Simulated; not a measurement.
# Au4In2Sr4, a composed functional: a self-consistent calculation at fixed positions

Program: an electronic-structure code (development build), plane waves with its own PAW datasets. The cell is disordered. It was generated, and needn't be a real material.

## Input

Lengths are in Å, energies in eV and positions fractional. Keys for the starting density, mixing and convergence are left out.

```yaml
crystal:
  lattice:
    - [7.270407, -0.301263, 0.325987]
    - [0.151717, 7.100834, -0.169561]
    - [-0.957273, -0.858312, 5.187197]
  atoms:
    - { symbol: Au, position: [0.790448, 0.054346, 0.982398] }
    - { symbol: Au, position: [0.31192, 0.11299, 0.269151] }
    - { symbol: Au, position: [0.446348, 0.096621, 0.760368] }
    - { symbol: Au, position: [0.685801, 0.983447, 0.421704] }
    - { symbol: In, position: [0.448599, 0.708998, 0.701425] }
    - { symbol: In, position: [0.093803, 0.187218, 0.807691] }
    - { symbol: Sr, position: [0.047603, 0.453408, 0.344442] }
    - { symbol: Sr, position: [0.457096, 0.492816, 0.153502] }
    - { symbol: Sr, position: [0.73521, 0.39758, 0.715257] }
    - { symbol: Sr, position: [0.088292, 0.762187, 0.941249] }
kpoints:
  mp_grid: { grid: [3, 3, 4], shift: [0.5, 0.0, 0.5] }
magnetization:
  spin_polarized: false
scf:
  occupations: { method: fermi_dirac }
  lower_state_search: "off"
hamiltonian:
  pseudopotentials: { kind: paw }
  xc:
    exchange: { pbe: { weight: 1.0, kappa: 0.723, mu: 0.1433 } }
    correlation: lyp
basis:
  ecutwfc: 420
```

## Result

- Free energy: -77078.7540 eV per cell, -7707.8754 eV per atom (its zero depends on the PAW datasets)
- Energy extrapolated to zero smearing: -77078.6525 eV per cell
- Valence electrons: 142
- k-points at the start of the run: 18
- Spin: not polarised

Electrons near each atom are the smooth valence density's integral over a sphere (radii in Å: Au 1.40, In 1.40, Sr 1.40). The spheres may overlap, only waves up to 11 Å⁻¹ are summed, and the values aren't ionic charges.

| Atom | Electrons |
|---|---|
| Au 1 | 17.91 |
| Au 2 | 17.86 |
| Au 3 | 18.01 |
| Au 4 | 17.81 |
| In 5 | 11.62 |
| In 6 | 11.61 |
| Sr 7 | 8.15 |
| Sr 8 | 8.18 |
| Sr 9 | 8.22 |
| Sr 10 | 8.14 |

Long-wave Fourier components of the smooth valence density, as its integral over the cell times exp(-iG·r), in electrons:

| h k l | d, Å | Re | Im |
|---|---|---|---|
| 1 0 0 | 7.216 | -20.6 | 0.04 |
| 0 1 0 | 6.971 | 40.0 | -24.1 |
| 0 0 1 | 5.201 | 6.81 | 12.0 |
| 1 -1 0 | 5.134 | -8.26 | 12.7 |
| 1 1 0 | 4.901 | -15.6 | 7.66 |
| 0 1 -1 | 4.615 | 4.70 | -6.28 |
| 1 0 -1 | 4.519 | 16.9 | 3.18 |
| 1 1 -1 | 4.055 | 7.24 | -4.50 |
| 1 0 1 | 3.972 | 8.40 | -6.65 |
| 0 1 1 | 3.831 | 2.76 | -2.28 |
| 1 -1 1 | 3.739 | 8.20 | -11.7 |
| 2 0 0 | 3.608 | -3.59 | 5.62 |
| 1 -1 -1 | 3.574 | 7.93 | 5.85 |
| 0 2 0 | 3.486 | 22.2 | -31.7 |

This state isn't known to be the ground state.
